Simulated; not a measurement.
# Ge2, a composed functional: a self-consistent calculation at fixed positions

Program: an electronic-structure code (development build), plane waves with its own PAW datasets. The cell is a known structure type with other elements put in, then strained and with its atoms displaced. It was generated, and needn't be a real material.

## Input

Lengths are in Å, energies in eV and positions fractional. Keys for the starting density, mixing and convergence are left out.

```yaml
crystal:
  lattice:
    - [-0.011723, 0.008759, 2.823628]
    - [2.6214, -2.623308, 1.393043]
    - [2.611791, 2.601977, -1.414531]
  atoms:
    - { symbol: Ge, position: [0.066264, 0.010277, 0.008632] }
    - { symbol: Ge, position: [0.744982, 0.53352, 0.549729] }
kpoints:
  mp_grid: { grid: [7, 5, 5], shift: [0.5, 0.0, 0.5] }
magnetization:
  spin_polarized: false
scf:
  occupations: { method: cold, width: 0.0186 }
  lower_state_search: "off"
hamiltonian:
  pseudopotentials: { kind: paw }
  xc: { exchange: rpbe, correlation: pbe }
basis:
  ecutwfc: 420
```

## Result

- Free energy: -8600.7961 eV per cell, -4300.3980 eV per atom (its zero depends on the PAW datasets)
- Energy extrapolated to zero smearing: -8600.7960 eV per cell
- Valence electrons: 28
- k-points at the start of the run: 88
- Spin: not polarised

Electrons near each atom are the smooth valence density's integral over a sphere (radii in Å: Ge 1.40). The spheres may overlap, only waves up to 11 Å⁻¹ are summed, and the values aren't ionic charges.

| Atom | Electrons |
|---|---|
| Ge 1 | 12.80 |
| Ge 2 | 12.80 |

Long-wave Fourier components of the smooth valence density, as its integral over the cell times exp(-iG·r), in electrons:

| h k l | d, Å | Re | Im |
|---|---|---|---|
| 0 1 0 | 3.716 | 0.21 | 1.55 |
| 0 0 1 | 3.686 | 0.50 | 2.70 |
| 0 1 -1 | 2.617 | 17.6 | 0.81 |
| 0 1 1 | 2.616 | 16.4 | -5.47 |
| 1 0 -1 | 2.494 | 10.9 | -11.1 |
| 1 0 0 | 2.491 | 7.58 | 5.11 |
| 1 1 -1 | 2.479 | 6.64 | 4.93 |
| 1 1 0 | 2.476 | 6.04 | -12.3 |
| 0 2 0 | 1.858 | 13.0 | -3.67 |
| 0 0 2 | 1.843 | 12.2 | -4.70 |
| 1 -1 -1 | 1.814 | 2.87 | 3.72 |
| 1 -1 0 | 1.814 | 7.90 | -8.81 |
| 1 0 -2 | 1.802 | 2.27 | 3.24 |
| 1 0 1 | 1.800 | 4.07 | -9.37 |

This state isn't known to be the ground state.
